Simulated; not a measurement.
# MgN2Be2, a composed functional: a self-consistent calculation at fixed positions

Program: an electronic-structure code (development build), plane waves with its own PAW datasets. The cell matches entry 1535035 of the Crystallography Open Database, at 1.008 times its volume per atom.

## Input

Lengths are in Å, energies in eV and positions fractional. Keys for the starting density, mixing and convergence are left out.

```yaml
crystal:
  lattice:
    - [1.481449, 2.56594, 0.0]
    - [-1.481449, 2.56594, 0.0]
    - [0.0, 0.0, 5.101081]
  atoms:
    - { symbol: Mg, position: [0.0, 0.0, 0.0] }
    - { symbol: "N", position: [0.33333, 0.33334, 0.2759] }
    - { symbol: "N", position: [0.66667, 0.66666, 0.7241] }
    - { symbol: Be, position: [0.33333, 0.33334, 0.622] }
    - { symbol: Be, position: [0.66667, 0.66666, 0.378] }
kpoints:
  mp_grid: { grid: [7, 7, 4], shift: [0.0, 0.0, 0.5] }
magnetization:
  spin_polarized: false
scf:
  occupations: { method: fermi_dirac }
  lower_state_search: "off"
hamiltonian:
  pseudopotentials: { kind: paw }
  xc: { exchange: slater, correlation: vwn5 }
basis:
  ecutwfc: 420
```

## Result

- Free energy: -2832.0993 eV per cell, -566.4199 eV per atom (its zero depends on the PAW datasets)
- Energy extrapolated to zero smearing: -2832.0993 eV per cell
- Valence electrons: 24
- k-points at the start of the run: 24
- Spin: not polarised

Electrons near each atom are the smooth valence density's integral over a sphere (radii in Å: Mg 1.40, N 1.02, Be 1.31). The spheres may overlap, only waves up to 11 Å⁻¹ are summed, and the values aren't ionic charges.

| Atom | Electrons |
|---|---|
| Mg 1 | 9.64 |
| N 2 | 5.09 |
| N 3 | 5.09 |
| Be 4 | 3.55 |
| Be 5 | 3.55 |

Long-wave Fourier components of the smooth valence density, as the integral over the cell of the density times exp(-iG·r), in electrons:

| h k l | d, Å | Re | Im |
|---|---|---|---|
| 0 0 1 | 5.101 | 5.28 | 0.00 |
| 1 1 0 | 2.566 | 3.20 | 0.00 |
| 0 1 0 | 2.566 | 3.20 | 0.00 |
| 1 0 0 | 2.566 | 3.20 | 0.00 |
| 0 0 2 | 2.550 | 0.87 | 0.00 |
| 0 1 1 | 2.292 | 2.64 | 0.00 |
| 0 1 -1 | 2.292 | 11.1 | 0.00 |
| 1 0 1 | 2.292 | 2.64 | 0.00 |
| 1 0 -1 | 2.292 | 11.1 | 0.00 |
| 1 1 1 | 2.292 | 11.1 | 0.00 |
| 1 1 -1 | 2.292 | 2.64 | 0.00 |
| 0 1 2 | 1.809 | 7.84 | 0.00 |
| 0 1 -2 | 1.809 | 6.08 | 0.00 |
| 1 0 2 | 1.809 | 7.84 | 0.00 |

This state isn't known to be the ground state.
